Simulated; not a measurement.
# Sb2Te4Sn, r2SCAN0: a self-consistent calculation at fixed positions

Program: an electronic-structure code (development build), plane waves with its own PAW datasets. The cell is strained, with displaced atoms. It was generated, and needn't be a real material.

## Input

Lengths are in Å, energies in eV and positions fractional. Keys for the starting density, mixing and convergence are left out.

```yaml
crystal:
  lattice:
    - [4.363512, 0.0079, 0.009947]
    - [-2.174914, 3.790091, 0.007805]
    - [-2.147395, 1.308316, 13.996824]
  atoms:
    - { symbol: Sb, position: [0.327654, 0.56415, 0.289094] }
    - { symbol: Sb, position: [0.566337, 0.411805, 0.713061] }
    - { symbol: Te, position: [0.095499, 0.829746, 0.449817] }
    - { symbol: Te, position: [0.864172, 0.238179, 0.558508] }
    - { symbol: Sn, position: [0.946425, 0.005173, 0.977385] }
    - { symbol: Te, position: [0.306056, 0.705471, 0.844294] }
    - { symbol: Te, position: [0.716326, 0.277632, 0.123507] }
kpoints:
  mp_grid: { grid: [3, 3, 1], shift: [0, 0, 0] }
magnetization:
  spin_polarized: false
scf:
  occupations: { method: fermi_dirac }
hamiltonian:
  pseudopotentials: { kind: paw }
  xc: r2scan0
basis:
  ecutwfc: 500
```

## Result

The hybrid ran on the mesh above. Its free energy and density were then corrected to a 5×5×2 mesh, by adding the change that an r2SCAN run showed between the two meshes.

- Free energy: -47014.0722 eV per cell, -6716.2960 eV per atom (its zero depends on the PAW datasets)
- Valence electrons: 108
- k-points at the start of the run: 5
- Spin: not polarised

Electrons near each atom are the smooth valence density's integral over a sphere (radii in Å: Sb 1.40, Te 1.40, Sn 1.40). The spheres may overlap, only waves up to 11 Å⁻¹ are summed, and the values aren't ionic charges.

| Atom | Electrons |
|---|---|
| Sb 1 | 12.77 |
| Sb 2 | 12.86 |
| Te 3 | 14.06 |
| Te 4 | 14.10 |
| Sn 5 | 12.03 |
| Te 6 | 14.07 |
| Te 7 | 13.98 |

Long-wave Fourier components of the smooth valence density, as the integral over the cell of the density times exp(-iG·r), in electrons:

| h k l | d, Å | Re | Im |
|---|---|---|---|
| 0 0 1 | 13.997 | -2.94 | 4.70 |
| 0 0 2 | 6.999 | 5.18 | 1.52 |
| 0 0 3 | 4.666 | -8.60 | -1.40 |
| 0 1 0 | 3.776 | -7.57 | -3.26 |
| 1 0 0 | 3.776 | 4.96 | 0.71 |
| 1 -1 -1 | 3.761 | 0.02 | 3.22 |
| 0 1 1 | 3.738 | 4.58 | -1.39 |
| 1 0 -1 | 3.724 | -4.84 | 9.33 |
| 1 -1 0 | 3.717 | -12.3 | 4.41 |
| 1 0 1 | 3.572 | -8.71 | -0.52 |
| 0 1 -1 | 3.560 | 4.95 | -0.21 |
| 1 -1 -2 | 3.553 | 6.92 | -10.2 |
| 0 0 4 | 3.499 | 5.04 | -3.64 |
| 0 1 2 | 3.466 | -6.43 | 0.21 |

This state isn't known to be the ground state.
